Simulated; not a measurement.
# B4C4La2, r2SCAN: a self-consistent calculation at fixed positions

Program: an electronic-structure code (development build), plane waves with its own PAW datasets. The cell is a crystal's, with a point defect. It was generated, and needn't be a real material.

## Input

Lengths are in Å, energies in eV and positions fractional. Keys for the starting density, mixing and convergence are left out.

```yaml
crystal:
  lattice:
    - [3.930591, -0.002601, 0.018309]
    - [-0.002601, 3.932107, -0.017335]
    - [0.037959, -0.03594, 8.022896]
  atoms:
    - { symbol: B, position: [0.167711, 0.496568, 0.248368] }
    - { symbol: C, position: [0.504745, 0.834928, 0.749359] }
    - { symbol: C, position: [0.82807, 0.507441, 0.246862] }
    - { symbol: C, position: [0.502198, 0.183584, 0.754781] }
    - { symbol: La, position: [0.004222, 0.007006, 0.997224] }
    - { symbol: La, position: [0.999068, 0.008542, 0.503724] }
    - { symbol: C, position: [0.493103, 0.234941, 0.254411] }
    - { symbol: B, position: [0.208667, 0.4877, 0.75756] }
    - { symbol: B, position: [0.513962, 0.775776, 0.247069] }
    - { symbol: B, position: [0.765995, 0.493257, 0.746694] }
kpoints:
  mp_grid: { grid: [5, 5, 3], shift: [0.0, 0.0, 0.0] }
magnetization:
  spin_polarized: false
scf:
  occupations: { method: methfessel_paxton, width: 0.2541 }
  lower_state_search: "off"
hamiltonian:
  pseudopotentials: { kind: paw }
  xc: r2scan
basis:
  ecutwfc: 500
```

## Result

- Free energy: -14163.9732 eV per cell, -1416.3973 eV per atom (its zero depends on the PAW datasets)
- Energy extrapolated to zero smearing: -14163.9704 eV per cell
- Valence electrons: 50
- k-points at the start of the run: 38
- Spin: not polarised

Electrons near each atom are the smooth valence density's integral over a sphere (radii in Å: B 1.15, C 1.06, La 1.40). The spheres may overlap, only waves up to 11 Å⁻¹ are summed, and the values aren't ionic charges.

| Atom | Electrons |
|---|---|
| B 1 | 4.00 |
| C 2 | 4.32 |
| C 3 | 4.38 |
| C 4 | 4.47 |
| La 5 | 8.23 |
| La 6 | 8.22 |
| C 7 | 3.89 |
| B 8 | 3.21 |
| B 9 | 3.20 |
| B 10 | 3.39 |

Long-wave Fourier components of the smooth valence density, as the integral over the cell of the density times exp(-iG·r), in electrons:

| h k l | d, Å | Re | Im |
|---|---|---|---|
| 0 0 1 | 8.022 | 0.22 | 0.35 |
| 0 0 2 | 4.011 | -7.82 | 0.12 |
| 0 1 0 | 3.932 | 6.04 | -1.82 |
| 1 0 0 | 3.930 | 4.08 | 0.94 |
| 0 1 -1 | 3.543 | 0.39 | -3.07 |
| 1 0 1 | 3.543 | 0.71 | -2.52 |
| 0 1 1 | 3.518 | -0.57 | 3.20 |
| 1 0 -1 | 3.517 | -0.64 | 2.01 |
| 1 0 2 | 2.821 | 13.0 | -1.26 |
| 0 1 -2 | 2.821 | 10.4 | 0.67 |
| 0 1 2 | 2.796 | 10.9 | 0.78 |
| 1 0 -2 | 2.794 | 12.3 | -0.74 |
| 1 -1 0 | 2.781 | 2.49 | -1.61 |
| 1 1 0 | 2.778 | 1.76 | -0.13 |

This state isn't known to be the ground state.
